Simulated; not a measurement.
# Sn2Si8, PBE: a self-consistent calculation at fixed positions

Program: an electronic-structure code (development build), plane waves with its own PAW datasets. The cell is a known structure type with other elements put in, then strained and with its atoms displaced. It was generated, and needn't be a real material.

## Input

Lengths are in Å, energies in eV and positions fractional. Keys for the starting density, mixing and convergence are left out.

```yaml
crystal:
  lattice:
    - [-0.082863, 5.547231, 0.063375]
    - [5.347123, -2.854469, 0.069426]
    - [-0.398653, 2.669965, -9.254833]
  atoms:
    - { symbol: Sn, position: [0.917333, 0.76375, 0.753878] }
    - { symbol: Sn, position: [0.071459, 0.226352, 0.25235] }
    - { symbol: Si, position: [0.959901, 0.462084, 0.810065] }
    - { symbol: Si, position: [0.320815, 0.049824, 0.702152] }
    - { symbol: Si, position: [0.037756, 0.550237, 0.192472] }
    - { symbol: Si, position: [0.685024, 0.944123, 0.304142] }
    - { symbol: Si, position: [0.720928, 0.644852, 0.571514] }
    - { symbol: Si, position: [0.652408, 0.854155, 0.932529] }
    - { symbol: Si, position: [0.230534, 0.358849, 0.426564] }
    - { symbol: Si, position: [0.339539, 0.150351, 0.07905] }
kpoints:
  mp_grid: { grid: [4, 4, 2], shift: [0.5, 0.0, 0.5] }
magnetization:
  spin_polarized: false
scf:
  occupations: { method: fermi_dirac }
  lower_state_search: "off"
hamiltonian:
  pseudopotentials: { kind: paw }
  xc: pbe
basis:
  ecutwfc: 420
```

## Result

- Free energy: -17104.3077 eV per cell, -1710.4308 eV per atom (its zero depends on the PAW datasets)
- Energy extrapolated to zero smearing: -17104.1912 eV per cell
- Valence electrons: 60
- k-points at the start of the run: 16
- Spin: not polarised

Electrons near each atom are the smooth valence density's integral over a sphere (radii in Å: Sn 1.40, Si 1.40). The spheres may overlap, only waves up to 11 Å⁻¹ are summed, and the values aren't ionic charges.

| Atom | Electrons |
|---|---|
| Sn 1 | 13.57 |
| Sn 2 | 13.77 |
| Si 3 | 3.16 |
| Si 4 | 3.31 |
| Si 5 | 2.99 |
| Si 6 | 3.48 |
| Si 7 | 3.14 |
| Si 8 | 3.17 |
| Si 9 | 3.55 |
| Si 10 | 3.29 |

Long-wave Fourier components of the smooth valence density, as its integral over the cell times exp(-iG·r), in electrons:

| h k l | d, Å | Re | Im |
|---|---|---|---|
| 0 0 1 | 9.276 | 0.42 | -0.24 |
| 0 1 0 | 5.296 | 2.48 | 0.35 |
| 1 -1 1 | 4.814 | 18.3 | -1.02 |
| 1 -1 0 | 4.799 | 12.6 | 0.55 |
| 1 0 0 | 4.748 | 19.2 | 0.65 |
| 0 1 -1 | 4.718 | 24.3 | 1.10 |
| 1 0 1 | 4.639 | -10.7 | -0.56 |
| 0 0 2 | 4.638 | -23.1 | 0.90 |
| 0 1 1 | 4.489 | -19.7 | -0.29 |
| 1 0 -1 | 3.907 | 9.88 | 0.74 |
| 1 -1 2 | 3.888 | -12.2 | 0.70 |
| 1 -1 -1 | 3.866 | -21.5 | -0.74 |
| 1 0 2 | 3.732 | -21.5 | 0.71 |
| 0 1 -2 | 3.594 | -2.17 | -0.02 |

This state isn't known to be the ground state.
